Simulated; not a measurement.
# Ba4Cl8, a composed functional: a self-consistent calculation at fixed positions

Program: an electronic-structure code (development build), plane waves with its own PAW datasets. The cell matches entry 1528836 of the Crystallography Open Database, at 0.975 times its volume per atom.

## Input

Lengths are in Å, energies in eV and positions fractional. Keys for the starting density, mixing and convergence are left out.

```yaml
crystal:
  lattice:
    - [7.81048, 0.0, 0.0]
    - [0.0, 9.334307, 0.0]
    - [0.0, 0.0, 4.690452]
  atoms:
    - { symbol: Ba, position: [0.2504, 0.118, 0.25] }
    - { symbol: Ba, position: [0.7496, 0.882, 0.75] }
    - { symbol: Ba, position: [0.7504, 0.382, 0.25] }
    - { symbol: Ba, position: [0.2496, 0.618, 0.75] }
    - { symbol: Cl, position: [0.356, 0.431, 0.25] }
    - { symbol: Cl, position: [0.644, 0.569, 0.75] }
    - { symbol: Cl, position: [0.856, 0.069, 0.25] }
    - { symbol: Cl, position: [0.144, 0.931, 0.75] }
    - { symbol: Cl, position: [0.027, 0.329, 0.75] }
    - { symbol: Cl, position: [0.973, 0.671, 0.25] }
    - { symbol: Cl, position: [0.527, 0.171, 0.75] }
    - { symbol: Cl, position: [0.473, 0.829, 0.25] }
kpoints:
  mp_grid: { grid: [3, 2, 4], shift: [0.5, 0.0, 0.0] }
magnetization:
  spin_polarized: false
scf:
  occupations: { method: cold, width: 0.1398 }
  lower_state_search: "off"
hamiltonian:
  pseudopotentials: { kind: paw }
  xc: { exchange: pbe, correlation: pbe }
basis:
  ecutwfc: 420
```

## Result

- Free energy: -32464.9043 eV per cell, -2705.4087 eV per atom (its zero depends on the PAW datasets)
- Energy extrapolated to zero smearing: -32464.9043 eV per cell
- Valence electrons: 96
- k-points at the start of the run: 12
- Spin: not polarised

Electrons near each atom are the smooth valence density's integral over a sphere (radii in Å: Ba 1.40, Cl 1.28). The spheres may overlap, only waves up to 11 Å⁻¹ are summed, and the values aren't ionic charges.

| Atom | Electrons |
|---|---|
| Ba 1 | 7.34 |
| Ba 2 | 7.34 |
| Ba 3 | 7.34 |
| Ba 4 | 7.34 |
| Cl 5 | 6.28 |
| Cl 6 | 6.28 |
| Cl 7 | 6.28 |
| Cl 8 | 6.28 |
| Cl 9 | 6.23 |
| Cl 10 | 6.23 |
| Cl 11 | 6.23 |
| Cl 12 | 6.23 |

Long-wave Fourier components of the smooth valence density, as its integral over the cell times exp(-iG·r), in electrons:

| h k l | d, Å | Re | Im |
|---|---|---|---|
| 1 1 0 | 5.990 | 2.15 | 0.00 |
| 1 -1 0 | 5.990 | 2.15 | 0.00 |
| 0 2 0 | 4.667 | 4.37 | 0.00 |
| 0 1 1 | 4.191 | -5.38 | 0.00 |
| 0 1 -1 | 4.191 | 5.38 | 0.00 |
| 1 2 0 | 4.006 | -6.17 | 0.00 |
| 1 -2 0 | 4.006 | 6.17 | 0.00 |
| 2 0 0 | 3.905 | -6.69 | 0.00 |
| 1 1 1 | 3.693 | -2.40 | 0.00 |
| 1 1 -1 | 3.693 | 2.40 | 0.00 |
| 1 -1 1 | 3.693 | -2.40 | 0.00 |
| 1 -1 -1 | 3.693 | 2.40 | 0.00 |
| 2 1 0 | 3.603 | 2.21 | 0.00 |
| 2 -1 0 | 3.603 | -2.21 | 0.00 |

This state isn't known to be the ground state.
